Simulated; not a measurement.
# O8Li2Fe2P2Se, BLYP: a self-consistent calculation at fixed positions

Program: an electronic-structure code (development build), plane waves with its own PAW datasets. The cell is a crystal's, with a point defect. It was generated, and needn't be a real material.

## Input

Lengths are in Å, energies in eV and positions fractional. Keys for the starting density, mixing and convergence are left out.

```yaml
crystal:
  lattice:
    - [2.933222, 4.350066, -0.059133]
    - [2.903231, -4.330004, 0.017371]
    - [0.046565, 0.057062, -6.403375]
  atoms:
    - { symbol: O, position: [0.654859, 0.746765, 0.745085] }
    - { symbol: O, position: [0.335451, 0.228787, 0.263154] }
    - { symbol: O, position: [0.749114, 0.647349, 0.242419] }
    - { symbol: O, position: [0.261332, 0.320218, 0.75735] }
    - { symbol: Li, position: [0.682668, 0.310551, 0.73939] }
    - { symbol: Li, position: [0.317793, 0.681395, 0.253724] }
    - { symbol: Fe, position: [0.025773, 0.991794, 0.996261], spin: 4.0 }
    - { symbol: Fe, position: [0.983944, 0.992263, 0.480544], spin: 4.0 }
    - { symbol: P, position: [0.360798, 0.65166, 0.735514] }
    - { symbol: P, position: [0.617904, 0.34473, 0.242681] }
    - { symbol: O, position: [0.270303, 0.731311, 0.956316] }
    - { symbol: O, position: [0.763245, 0.262609, 0.467416] }
    - { symbol: O, position: [0.759267, 0.246003, 0.059816] }
    - { symbol: O, position: [0.256539, 0.78496, 0.528673] }
    - { symbol: Se, position: [0.461196, 0.441012, 0.980257] }
kpoints:
  mp_grid: { grid: [4, 4, 3], shift: [0.5, 0.0, 0.5] }
magnetization:
  spin_polarized: true
scf:
  occupations: { method: fermi_dirac }
hamiltonian:
  pseudopotentials: { kind: paw }
  xc: blyp
basis:
  ecutwfc: 420
```

## Result

- Free energy: -20928.9809 eV per cell, -1395.2654 eV per atom (its zero depends on the PAW datasets)
- Energy extrapolated to zero smearing: -20928.8568 eV per cell
- Valence electrons: 112
- k-points at the start of the run: 24
- Spin: collinear
- Total spin moment of the cell: about 6.8 μB

Electrons near each atom are the smooth valence density's integral over a sphere (radii in Å: O 0.95, Li 1.40, Fe 1.40, P 1.39, Se 1.40). The spheres may overlap, only waves up to 11 Å⁻¹ are summed, and the values aren't ionic charges. The spin moments are the program's own, from other spheres that don't overlap.

| Atom | Electrons | Spin moment, μB |
|---|---|---|
| O 1 | 6.04 | 0.03 |
| O 2 | 6.14 | 0.04 |
| O 3 | 5.99 | 0.03 |
| O 4 | 5.96 | 0.02 |
| Li 5 | 3.58 | 0.00 |
| Li 6 | 3.29 | 0.00 |
| Fe 7 | 15.15 | 2.87 |
| Fe 8 | 15.11 | 3.03 |
| P 9 | 9.51 | 0.00 |
| P 10 | 10.72 | 0.00 |
| O 11 | 5.90 | 0.01 |
| O 12 | 5.74 | 0.05 |
| O 13 | 5.90 | 0.02 |
| O 14 | 5.75 | 0.02 |
| Se 15 | 16.68 | 0.02 |

Long-wave Fourier components of the smooth valence density, as its integral over the cell times exp(-iG·r), in electrons:

| h k l | d, Å | Re | Im |
|---|---|---|---|
| 0 0 1 | 6.402 | 13.5 | -0.43 |
| 1 0 0 | 4.858 | 1.58 | -4.31 |
| 0 1 0 | 4.828 | 4.84 | -4.40 |
| 1 -1 0 | 4.339 | 31.7 | -4.69 |
| 1 0 1 | 3.911 | -5.21 | -9.68 |
| 0 1 1 | 3.858 | -18.8 | -6.55 |
| 0 1 -1 | 3.851 | -6.55 | -1.83 |
| 1 0 -1 | 3.830 | -18.9 | -2.55 |
| 1 -1 1 | 3.622 | 1.01 | -1.12 |
| 1 -1 -1 | 3.563 | 23.4 | -3.94 |
| 0 0 2 | 3.201 | 24.7 | 5.37 |
| 1 1 0 | 2.918 | 40.1 | 3.45 |
| 1 0 2 | 2.700 | 23.2 | -3.08 |
| 0 1 2 | 2.670 | 18.6 | -1.31 |

This state isn't known to be the ground state.
